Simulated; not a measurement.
# Sn4S4, PBE: a self-consistent calculation at fixed positions

Program: an electronic-structure code (development build), plane waves with its own PAW datasets. The cell is a known structure type with other elements put in, then strained and with its atoms displaced. It was generated, and needn't be a real material.

## Input

Lengths are in Å, energies in eV and positions fractional. Keys for the starting density, mixing and convergence are left out.

```yaml
crystal:
  lattice:
    - [4.416103, 0.00345, -0.005233]
    - [0.008483, 10.874315, 0.01999]
    - [-0.004579, 0.007113, 3.863393]
  atoms:
    - { symbol: Sn, position: [0.140716, 0.129424, 0.290437] }
    - { symbol: Sn, position: [0.83871, 0.873099, 0.709563] }
    - { symbol: Sn, position: [0.6566, 0.384874, 0.783207] }
    - { symbol: Sn, position: [0.318317, 0.60571, 0.248851] }
    - { symbol: S, position: [0.548808, 0.865055, 0.221259] }
    - { symbol: S, position: [0.52309, 0.153095, 0.763796] }
    - { symbol: S, position: [0.004445, 0.649744, 0.803504] }
    - { symbol: S, position: [4.2e-05, 0.345756, 0.26112] }
kpoints:
  mp_grid: { grid: [4, 2, 5], shift: [0.5, 0.5, 0.5] }
magnetization:
  spin_polarized: false
scf:
  occupations: { method: fermi_dirac }
  lower_state_search: "off"
hamiltonian:
  pseudopotentials: { kind: paw }
  xc: pbe
basis:
  ecutwfc: 420
```

## Result

- Free energy: -27706.3599 eV per cell, -3463.2950 eV per atom (its zero depends on the PAW datasets)
- Energy extrapolated to zero smearing: -27706.3585 eV per cell
- Valence electrons: 80
- k-points at the start of the run: 20
- Spin: not polarised

Electrons near each atom are the smooth valence density's integral over a sphere (radii in Å: Sn 1.40, S 1.32). The spheres may overlap, only waves up to 11 Å⁻¹ are summed, and the values aren't ionic charges.

| Atom | Electrons |
|---|---|
| Sn 1 | 12.23 |
| Sn 2 | 12.43 |
| Sn 3 | 12.25 |
| Sn 4 | 12.28 |
| S 5 | 5.51 |
| S 6 | 5.36 |
| S 7 | 5.52 |
| S 8 | 5.49 |

Long-wave Fourier components of the smooth valence density, as its integral over the cell times exp(-iG·r), in electrons:

| h k l | d, Å | Re | Im |
|---|---|---|---|
| 0 1 0 | 10.874 | -1.51 | -1.22 |
| 0 2 0 | 5.437 | -1.88 | 0.44 |
| 1 0 0 | 4.416 | 2.24 | 1.70 |
| 1 1 0 | 4.094 | 5.81 | 3.30 |
| 1 -1 0 | 4.089 | 7.60 | 2.06 |
| 0 0 1 | 3.863 | -0.86 | -0.36 |
| 0 1 1 | 3.645 | -6.04 | 0.46 |
| 0 1 -1 | 3.636 | -3.38 | -0.18 |
| 0 3 0 | 3.625 | -4.49 | 2.53 |
| 1 2 0 | 3.430 | -33.0 | -3.40 |
| 1 -2 0 | 3.425 | 27.9 | 1.21 |
| 0 2 1 | 3.155 | -22.0 | -0.30 |
| 0 2 -1 | 3.144 | 22.0 | 2.01 |
| 1 0 -1 | 2.911 | 22.2 | 3.30 |

This state isn't known to be the ground state.
